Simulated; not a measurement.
# Eu2Nb2O6, r2SCAN: a self-consistent calculation at fixed positions

Program: an electronic-structure code (development build), plane waves with its own PAW datasets. The cell is a slab in vacuum. It was generated, and needn't be a real material.

## Input

Lengths are in Å, energies in eV and positions fractional. Keys for the starting density, mixing and convergence are left out.

```yaml
crystal:
  lattice:
    - [5.872924, 0.0, 0.0]
    - [0.077504, 5.580544, 0.0]
    - [0.0, 0.0, 12.614009]
  atoms:
    - { symbol: Eu, position: [0.636376, 0.872722, 0.237749] }
    - { symbol: Eu, position: [0.123306, 0.357447, 0.242843] }
    - { symbol: Nb, position: [0.635203, 0.378414, 0.08075] }
    - { symbol: Nb, position: [0.141535, 0.871558, 0.079411] }
    - { symbol: O, position: [0.91644, 0.616115, 0.075297] }
    - { symbol: O, position: [0.373149, 0.126834, 0.096124] }
    - { symbol: O, position: [0.881492, 0.099362, 0.084462] }
    - { symbol: O, position: [0.666043, 0.390017, 0.229548] }
    - { symbol: O, position: [0.392768, 0.632587, 0.081483] }
    - { symbol: O, position: [0.123774, 0.833357, 0.239335] }
kpoints:
  mp_grid: { grid: [3, 3, 1], shift: [0.5, 0.0, 0.0] }
magnetization:
  spin_polarized: false
scf:
  occupations: { method: gaussian, width: 0.0104 }
  lower_state_search: standard
hamiltonian:
  pseudopotentials: { kind: paw }
  xc: r2scan
basis:
  ecutwfc: 500
```

## Result

- Free energy: -30092.1514 eV per cell, -3009.2151 eV per atom (its zero depends on the PAW datasets)
- Energy extrapolated to zero smearing: -30092.1505 eV per cell
- Valence electrons: 96
- k-points at the start of the run: 5
- Spin: not polarised

Electrons near each atom are the smooth valence density's integral over a sphere (radii in Å: Eu 1.40, Nb 1.40, O 0.95). The spheres may overlap, only waves up to 11 Å⁻¹ are summed, and the values aren't ionic charges.

| Atom | Electrons |
|---|---|
| Eu 1 | 14.65 |
| Eu 2 | 14.65 |
| Nb 3 | 11.69 |
| Nb 4 | 11.88 |
| O 5 | 5.72 |
| O 6 | 5.74 |
| O 7 | 5.74 |
| O 8 | 5.70 |
| O 9 | 5.77 |
| O 10 | 5.62 |

Long-wave Fourier components of the smooth valence density, as its integral over the cell times exp(-iG·r), in electrons:

| h k l | d, Å | Re | Im |
|---|---|---|---|
| 0 0 1 | 12.614 | 45.3 | -68.2 |
| 0 0 2 | 6.307 | -17.1 | -44.2 |
| 1 0 0 | 5.872 | 2.46 | 0.56 |
| 0 1 0 | 5.580 | -0.32 | 1.38 |
| 1 0 1 | 5.324 | 1.04 | -1.82 |
| 1 0 -1 | 5.324 | -0.46 | 1.72 |
| 0 1 1 | 5.103 | 0.18 | 1.17 |
| 0 1 -1 | 5.103 | -0.50 | 1.32 |
| 1 0 2 | 4.298 | -0.80 | -0.51 |
| 1 0 -2 | 4.298 | -1.05 | -2.10 |
| 0 0 3 | 4.205 | -7.00 | -4.57 |
| 0 1 2 | 4.179 | 0.01 | 0.39 |
| 0 1 -2 | 4.179 | -0.67 | 1.65 |
| 1 1 0 | 4.074 | 3.27 | -1.72 |

This state isn't known to be the ground state.
